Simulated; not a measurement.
# Si2LaRe2, PBE: a self-consistent calculation at fixed positions

Program: an electronic-structure code (development build), plane waves with its own PAW datasets. The cell is a known structure type with other elements put in, then strained and with its atoms displaced. It was generated, and needn't be a real material.

## Input

Lengths are in Å, energies in eV and positions fractional. Keys for the starting density, mixing and convergence are left out.

```yaml
crystal:
  lattice:
    - [0.004872, 4.036936, -0.009448]
    - [4.045783, 0.004872, -0.01431]
    - [2.044021, 2.033245, -5.309912]
  atoms:
    - { symbol: Si, position: [0.327135, 0.394832, 0.211948] }
    - { symbol: Si, position: [0.605094, 0.7116, 0.752363] }
    - { symbol: La, position: [0.007493, 0.998053, 0.950819] }
    - { symbol: Re, position: [0.757864, 0.20649, 0.511543] }
    - { symbol: Re, position: [0.273396, 0.803683, 0.480643] }
kpoints:
  mp_grid: { grid: [5, 5, 4], shift: [0.0, 0.0, 0.0] }
magnetization:
  spin_polarized: false
scf:
  occupations: { method: fermi_dirac }
  lower_state_search: "off"
hamiltonian:
  pseudopotentials: { kind: paw }
  xc: pbe
basis:
  ecutwfc: 420
```

## Result

- Free energy: -29256.3465 eV per cell, -5851.2693 eV per atom (its zero depends on the PAW datasets)
- Energy extrapolated to zero smearing: -29256.2847 eV per cell
- Valence electrons: 49
- k-points at the start of the run: 51
- Spin: not polarised

Electrons near each atom are the smooth valence density's integral over a sphere (radii in Å: Si 1.40, La 1.40, Re 1.40). The spheres may overlap, only waves up to 11 Å⁻¹ are summed, and the values aren't ionic charges.

| Atom | Electrons |
|---|---|
| Si 1 | 3.96 |
| Si 2 | 4.83 |
| La 3 | 8.45 |
| Re 4 | 14.25 |
| Re 5 | 13.91 |

Long-wave Fourier components of the smooth valence density, as its integral over the cell times exp(-iG·r), in electrons:

| h k l | d, Å | Re | Im |
|---|---|---|---|
| 0 0 1 | 5.298 | -16.3 | 1.88 |
| 0 1 1 | 3.788 | -2.13 | 2.64 |
| 1 0 1 | 3.778 | 1.54 | 0.50 |
| 0 1 0 | 3.771 | 10.0 | 0.54 |
| 1 0 0 | 3.767 | 2.38 | -0.63 |
| 1 1 1 | 2.861 | -9.76 | 2.56 |
| 1 -1 0 | 2.854 | -9.83 | 1.90 |
| 0 1 2 | 2.670 | 4.77 | 1.77 |
| 1 0 2 | 2.664 | 5.39 | 1.96 |
| 1 0 -1 | 2.652 | 6.05 | -1.25 |
| 0 1 -1 | 2.651 | -1.59 | -1.13 |
| 0 0 2 | 2.649 | 15.0 | 2.11 |
| 1 1 2 | 2.526 | 16.1 | 0.51 |
| 1 -1 -1 | 2.514 | 15.9 | -2.10 |

This state isn't known to be the ground state.
